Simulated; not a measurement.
# F12Au2O4, PBE: a self-consistent calculation at fixed positions

Program: an electronic-structure code (development build), plane waves with its own PAW datasets. The cell is a slab in vacuum. It was generated, and needn't be a real material.

## Input

Lengths are in Å, energies in eV and positions fractional. Keys for the starting density, mixing and convergence are left out.

```yaml
crystal:
  lattice:
    - [4.902973, 0.0, 0.0]
    - [-0.190206, 5.012407, 0.0]
    - [0.0, 0.0, 20.247614]
  atoms:
    - { symbol: F, position: [0.122224, 0.211688, 0.1069] }
    - { symbol: F, position: [0.937576, 0.006806, 0.343918] }
    - { symbol: F, position: [0.701605, 0.580749, 0.13267] }
    - { symbol: F, position: [0.514799, 0.368688, 0.369787] }
    - { symbol: Au, position: [0.904142, 0.901158, 0.115385] }
    - { symbol: Au, position: [0.721419, 0.689227, 0.353386] }
    - { symbol: F, position: [0.77094, 0.051077, 0.195412] }
    - { symbol: F, position: [0.594697, 0.856493, 0.431847] }
    - { symbol: F, position: [0.069764, 0.755581, 0.044178] }
    - { symbol: F, position: [0.868026, 0.530184, 0.280604] }
    - { symbol: O, position: [0.443587, 0.441481, 0.017768] }
    - { symbol: O, position: [0.242761, 0.242116, 0.252685] }
    - { symbol: O, position: [0.382208, 0.346755, 0.223133] }
    - { symbol: O, position: [0.193206, 0.157828, 0.460761] }
    - { symbol: F, position: [0.632288, 0.035448, 0.062248] }
    - { symbol: F, position: [0.45977, 0.816699, 0.300762] }
    - { symbol: F, position: [0.176266, 0.758174, 0.174543] }
    - { symbol: F, position: [0.009153, 0.557275, 0.413376] }
kpoints:
  mp_grid: { grid: [4, 4, 1], shift: [0.5, 0.5, 0.0] }
magnetization:
  spin_polarized: false
scf:
  occupations: { method: fermi_dirac }
  lower_state_search: "off"
hamiltonian:
  pseudopotentials: { kind: paw }
  xc: pbe
basis:
  ecutwfc: 420
```

## Result

- Free energy: -38226.7280 eV per cell, -2123.7071 eV per atom (its zero depends on the PAW datasets)
- Energy extrapolated to zero smearing: -38226.2390 eV per cell
- Valence electrons: 146
- k-points at the start of the run: 8
- Spin: not polarised

Electrons near each atom are the smooth valence density's integral over a sphere (radii in Å: F 0.96, Au 1.40, O 0.95). The spheres may overlap, only waves up to 11 Å⁻¹ are summed, and the values aren't ionic charges.

| Atom | Electrons |
|---|---|
| F 1 | 6.67 |
| F 2 | 6.66 |
| F 3 | 6.65 |
| F 4 | 6.65 |
| Au 5 | 19.02 |
| Au 6 | 19.01 |
| F 7 | 6.66 |
| F 8 | 6.61 |
| F 9 | 6.68 |
| F 10 | 6.71 |
| O 11 | 4.99 |
| O 12 | 6.41 |
| O 13 | 6.41 |
| O 14 | 4.97 |
| F 15 | 6.65 |
| F 16 | 6.74 |
| F 17 | 6.64 |
| F 18 | 6.56 |

Long-wave Fourier components of the smooth valence density, as its integral over the cell times exp(-iG·r), in electrons:

| h k l | d, Å | Re | Im |
|---|---|---|---|
| 0 0 1 | 20.248 | 8.06 | -98.7 |
| 0 0 2 | 10.124 | -7.90 | -1.54 |
| 0 0 3 | 6.749 | 10.6 | -41.2 |
| 0 0 4 | 5.062 | -30.3 | -12.3 |
| 0 1 0 | 5.012 | 7.20 | 23.2 |
| 1 0 0 | 4.899 | 9.85 | 22.0 |
| 0 1 1 | 4.865 | 27.7 | -4.51 |
| 0 1 -1 | 4.865 | -4.97 | 2.46 |
| 1 0 1 | 4.762 | 28.7 | -10.3 |
| 1 0 -1 | 4.762 | -7.55 | 3.65 |
| 0 1 2 | 4.492 | -0.52 | -19.5 |
| 0 1 -2 | 4.492 | 10.6 | 19.6 |
| 1 0 2 | 4.410 | -5.98 | -22.4 |
| 1 0 -2 | 4.410 | 9.20 | 13.1 |

This state isn't known to be the ground state.
